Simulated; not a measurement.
# Te2Au2Cs2, a composed functional: a self-consistent calculation at fixed positions

Program: an electronic-structure code (development build), plane waves with its own PAW datasets. The cell is a known structure type with other elements put in, at an estimated volume. It was generated, and needn't be a real material.

## Input

Lengths are in Å, energies in eV and positions fractional. Keys for the starting density, mixing and convergence are left out.

```yaml
crystal:
  lattice:
    - [6.046411, 0.0, 0.0]
    - [0.0, 5.172452, 0.0]
    - [0.0, 0.0, 7.339015]
  atoms:
    - { symbol: Te, position: [0.25, 0.0, 0.2965] }
    - { symbol: Te, position: [0.75, 0.0, 0.7035] }
    - { symbol: Au, position: [0.0, 0.0, 0.0] }
    - { symbol: Au, position: [0.5, 0.0, 0.0] }
    - { symbol: Cs, position: [0.25, 0.5, 0.7073] }
    - { symbol: Cs, position: [0.75, 0.5, 0.2927] }
kpoints:
  mp_grid: { grid: [3, 4, 3], shift: [0.5, 0.5, 0.0] }
magnetization:
  spin_polarized: false
scf:
  occupations: { method: fermi_dirac }
  lower_state_search: "off"
hamiltonian:
  pseudopotentials: { kind: paw }
  xc: { exchange: r2scan, correlation: pbesol }
basis:
  ecutwfc: 500
```

## Result

- Free energy: -51760.5663 eV per cell, -8626.7610 eV per atom (its zero depends on the PAW datasets)
- Energy extrapolated to zero smearing: -51760.5663 eV per cell
- Valence electrons: 88
- k-points at the start of the run: 8
- Spin: not polarised

Electrons near each atom are the smooth valence density's integral over a sphere (radii in Å: Te 1.40, Au 1.40, Cs 1.40). The spheres may overlap, only waves up to 11 Å⁻¹ are summed, and the values aren't ionic charges.

| Atom | Electrons |
|---|---|
| Te 1 | 14.19 |
| Te 2 | 14.19 |
| Au 3 | 17.87 |
| Au 4 | 17.87 |
| Cs 5 | 6.70 |
| Cs 6 | 6.70 |

Long-wave Fourier components of the smooth valence density, as its integral over the cell times exp(-iG·r), in electrons:

| h k l | d, Å | Re | Im |
|---|---|---|---|
| 0 0 1 | 7.339 | 22.7 | 0.00 |
| 0 1 0 | 5.173 | 46.4 | 0.00 |
| 1 0 1 | 4.667 | -13.7 | 0.00 |
| 1 0 -1 | 4.667 | 13.7 | 0.00 |
| 0 1 1 | 4.228 | 25.2 | 0.00 |
| 0 1 -1 | 4.228 | 25.2 | 0.00 |
| 0 0 2 | 3.670 | 1.59 | 0.00 |
| 1 1 1 | 3.465 | -27.5 | 0.00 |
| 1 1 -1 | 3.465 | 27.5 | 0.00 |
| 1 -1 1 | 3.465 | -27.5 | 0.00 |
| 1 -1 -1 | 3.465 | 27.5 | 0.00 |
| 1 0 2 | 3.137 | 7.63 | 0.00 |
| 1 0 -2 | 3.137 | -7.63 | 0.00 |
| 2 0 0 | 3.023 | -1.35 | 0.00 |

This state isn't known to be the ground state.
